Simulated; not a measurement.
# Fe2Ti2O6, r2SCAN: a self-consistent calculation at fixed positions

Program: an electronic-structure code (development build), plane waves with its own PAW datasets. The cell is disordered. It was generated, and needn't be a real material.

## Input

Lengths are in Å, energies in eV and positions fractional. Keys for the starting density, mixing and convergence are left out.

```yaml
crystal:
  lattice:
    - [5.045455, -0.581997, 0.058891]
    - [-0.436543, 4.806982, -0.58942]
    - [-0.715358, -0.546953, 4.776009]
  atoms:
    - { symbol: Fe, position: [0.136413, 0.326439, 0.514496] }
    - { symbol: Fe, position: [0.620854, 0.227295, 0.547328] }
    - { symbol: Ti, position: [0.204979, 0.932468, 0.035272] }
    - { symbol: Ti, position: [0.712835, 0.56826, 0.16096] }
    - { symbol: O, position: [0.243075, 0.450418, 0.977185] }
    - { symbol: O, position: [0.908679, 0.21509, 0.909196] }
    - { symbol: O, position: [0.084835, 0.820997, 0.530306] }
    - { symbol: O, position: [0.424487, 0.810577, 0.607368] }
    - { symbol: O, position: [0.646952, 0.937261, 0.937053] }
    - { symbol: O, position: [0.732816, 0.702317, 0.658772] }
kpoints:
  mp_grid: { grid: [4, 4, 4], shift: [0.5, 0.0, 0.0] }
magnetization:
  spin_polarized: false
scf:
  occupations: { method: fermi_dirac }
  lower_state_search: "off"
hamiltonian:
  pseudopotentials: { kind: paw }
  xc: r2scan
basis:
  ecutwfc: 500
```

## Result

- Free energy: -17372.3871 eV per cell, -1737.2387 eV per atom (its zero depends on the PAW datasets)
- Energy extrapolated to zero smearing: -17372.2024 eV per cell
- Valence electrons: 92
- k-points at the start of the run: 32
- Spin: not polarised

Electrons near each atom are the smooth valence density's integral over a sphere (radii in Å: Fe 1.40, Ti 1.40, O 0.95). The spheres may overlap, only waves up to 11 Å⁻¹ are summed, and the values aren't ionic charges.

| Atom | Electrons |
|---|---|
| Fe 1 | 15.22 |
| Fe 2 | 15.48 |
| Ti 3 | 10.47 |
| Ti 4 | 10.51 |
| O 5 | 5.55 |
| O 6 | 5.51 |
| O 7 | 5.51 |
| O 8 | 5.52 |
| O 9 | 5.54 |
| O 10 | 5.53 |

Long-wave Fourier components of the smooth valence density, as its integral over the cell times exp(-iG·r), in electrons:

| h k l | d, Å | Re | Im |
|---|---|---|---|
| 1 0 0 | 4.897 | 0.24 | 1.11 |
| 0 0 1 | 4.672 | -10.4 | 9.42 |
| 0 1 0 | 4.611 | -0.78 | -8.14 |
| 1 -1 0 | 3.844 | -2.16 | 0.25 |
| 0 1 -1 | 3.787 | 2.44 | 7.74 |
| 1 0 -1 | 3.719 | 3.23 | 2.10 |
| 1 0 1 | 3.120 | 0.96 | -1.62 |
| 1 -1 1 | 3.078 | -4.90 | -5.02 |
| 1 1 0 | 3.018 | -3.29 | -6.04 |
| 0 1 1 | 2.936 | 6.81 | 18.4 |
| 1 1 -1 | 2.920 | 9.89 | -8.40 |
| 1 -1 -1 | 2.870 | 14.6 | 5.57 |
| 2 0 0 | 2.448 | -14.2 | -27.0 |
| 2 -1 0 | 2.413 | 17.3 | 4.36 |

This state isn't known to be the ground state.
